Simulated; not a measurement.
# Cr2F6, PBE +U: a self-consistent calculation at fixed positions

Program: an electronic-structure code (development build), plane waves with its own PAW datasets. The cell matches entry 2102658 of the Crystallography Open Database, at 1.047 times its volume per atom.

## Input

Lengths are in Å, energies in eV and positions fractional. Keys for the starting density, mixing and convergence are left out.

```yaml
crystal:
  lattice:
    - [2.35508784, 1.35970754, 4.4588045]
    - [-2.35508784, 1.35970754, 4.4588045]
    - [0.0, -2.71942524, 4.4588045]
  atoms:
    - { symbol: Cr, position: [0.0, 0.0, 0.0] }
    - { symbol: Cr, position: [0.5, 0.5, 0.5] }
    - { symbol: F, position: [0.91, 0.59, 0.25] }
    - { symbol: F, position: [0.25, 0.91, 0.59] }
    - { symbol: F, position: [0.59, 0.25, 0.91] }
    - { symbol: F, position: [0.09, 0.41, 0.75] }
    - { symbol: F, position: [0.75, 0.09, 0.41] }
    - { symbol: F, position: [0.41, 0.75, 0.09] }
kpoints:
  mp_grid: { grid: [5, 5, 5], shift: [0.5, 0.5, 0.5] }
magnetization:
  spin_polarized: true
scf:
  occupations: { method: gaussian, width: 0.1764 }
hamiltonian:
  pseudopotentials: { kind: paw }
  xc: pbe
  hubbard:
    projectors: all-electron-ortho-atomic
    sites: [{ species: Cr, l: d, u_eff: 4.53 }]
basis:
  ecutwfc: 420
```

## Result

- Free energy: -11605.3723 eV per cell, -1450.6715 eV per atom (its zero depends on the PAW datasets)
- Energy extrapolated to zero smearing: -11605.3723 eV per cell
- Valence electrons: 70
- k-points at the start of the run: 63 (the crystal's symmetry wasn't imposed)
- Spin: collinear
- Total spin moment of the cell: about 6.0 μB

Electrons near each atom are the smooth valence density's integral over a sphere (radii in Å: Cr 1.40, F 0.96). The spheres may overlap, only waves up to 11 Å⁻¹ are summed, and the values aren't ionic charges. The spin moments are the program's own, from other spheres that don't overlap.

| Atom | Electrons | Spin moment, μB |
|---|---|---|
| Cr 1 | 14.17 | 2.43 |
| Cr 2 | 14.17 | 2.43 |
| F 3 | 6.77 | 0.00 |
| F 4 | 6.77 | 0.00 |
| F 5 | 6.77 | 0.00 |
| F 6 | 6.77 | 0.00 |
| F 7 | 6.77 | 0.00 |
| F 8 | 6.77 | 0.00 |

Long-wave Fourier components of the smooth valence density, as its integral over the cell times exp(-iG·r), in electrons:

| h k l | d, Å | Re | Im |
|---|---|---|---|
| 0 1 1 | 3.482 | 20.7 | 0.00 |
| 1 0 1 | 3.482 | 20.7 | 0.00 |
| 1 1 0 | 3.482 | 20.7 | 0.00 |
| 1 1 2 | 2.586 | 15.8 | 0.00 |
| 1 2 1 | 2.586 | 15.8 | 0.00 |
| 2 1 1 | 2.586 | 15.8 | 0.00 |
| 1 0 -1 | 2.355 | 1.50 | 0.00 |
| 0 1 -1 | 2.355 | 1.50 | 0.00 |
| 1 -1 0 | 2.355 | 1.50 | 0.00 |
| 2 2 2 | 2.229 | -12.0 | 0.00 |
| 0 1 2 | 2.083 | 21.6 | 0.00 |
| 1 0 2 | 2.083 | -21.6 | 0.00 |
| 0 2 1 | 2.083 | -21.6 | 0.00 |
| 2 0 1 | 2.083 | 21.6 | 0.00 |

This state isn't known to be the ground state.
